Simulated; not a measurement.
# Mn2Mg2Ge2, PBE: a self-consistent calculation at fixed positions

Program: an electronic-structure code (development build), plane waves with its own PAW datasets. The cell is a known structure type with other elements put in, then strained and with its atoms displaced. It was generated, and needn't be a real material.

## Input

Lengths are in Å, energies in eV and positions fractional. Keys for the starting density, mixing and convergence are left out.

```yaml
crystal:
  lattice:
    - [3.940423, 0.027105, 0.052213]
    - [0.027105, 4.050486, -0.020445]
    - [0.079146, -0.030992, 6.03783]
  atoms:
    - { symbol: Mn, position: [0.987949, 0.012383, 0.995747] }
    - { symbol: Mn, position: [0.473607, 0.514111, 0.014334] }
    - { symbol: Mg, position: [0.476554, 0.060777, 0.724402] }
    - { symbol: Mg, position: [0.967866, 0.480906, 0.304597] }
    - { symbol: Ge, position: [0.483267, 0.051443, 0.239114] }
    - { symbol: Ge, position: [0.94092, 0.481936, 0.72028] }
kpoints:
  mp_grid: { grid: [5, 5, 3], shift: [0.0, 0.5, 0.0] }
magnetization:
  spin_polarized: false
scf:
  occupations: { method: fermi_dirac }
  lower_state_search: "off"
hamiltonian:
  pseudopotentials: { kind: paw }
  xc: pbe
basis:
  ecutwfc: 420
```

## Result

- Free energy: -20234.4169 eV per cell, -3372.4028 eV per atom (its zero depends on the PAW datasets)
- Energy extrapolated to zero smearing: -20234.2827 eV per cell
- Valence electrons: 78
- k-points at the start of the run: 38
- Spin: not polarised

Electrons near each atom are the smooth valence density's integral over a sphere (radii in Å: Mn 1.40, Mg 1.40, Ge 1.40). The spheres may overlap, only waves up to 11 Å⁻¹ are summed, and the values aren't ionic charges.

| Atom | Electrons |
|---|---|
| Mn 1 | 14.72 |
| Mn 2 | 14.74 |
| Mg 3 | 9.28 |
| Mg 4 | 9.27 |
| Ge 5 | 13.29 |
| Ge 6 | 13.12 |

Long-wave Fourier components of the smooth valence density, as its integral over the cell times exp(-iG·r), in electrons:

| h k l | d, Å | Re | Im |
|---|---|---|---|
| 0 0 1 | 6.036 | 21.2 | -0.64 |
| 0 1 0 | 4.050 | -1.04 | -8.70 |
| 1 0 0 | 3.939 | -0.62 | 2.21 |
| 0 1 -1 | 3.380 | 4.15 | 5.56 |
| 0 1 1 | 3.347 | 3.93 | -3.88 |
| 1 0 1 | 3.340 | -6.07 | 4.69 |
| 1 0 -1 | 3.260 | -1.19 | -8.72 |
| 0 0 2 | 3.018 | -10.2 | -3.92 |
| 1 1 0 | 2.843 | -10.6 | -2.18 |
| 1 -1 0 | 2.804 | -10.7 | -6.26 |
| 1 1 1 | 2.584 | 25.2 | 1.98 |
| 1 -1 1 | 2.569 | 23.9 | 4.28 |
| 1 1 -1 | 2.561 | 20.0 | 2.14 |
| 1 -1 -1 | 2.518 | 20.5 | 4.91 |

This state isn't known to be the ground state.
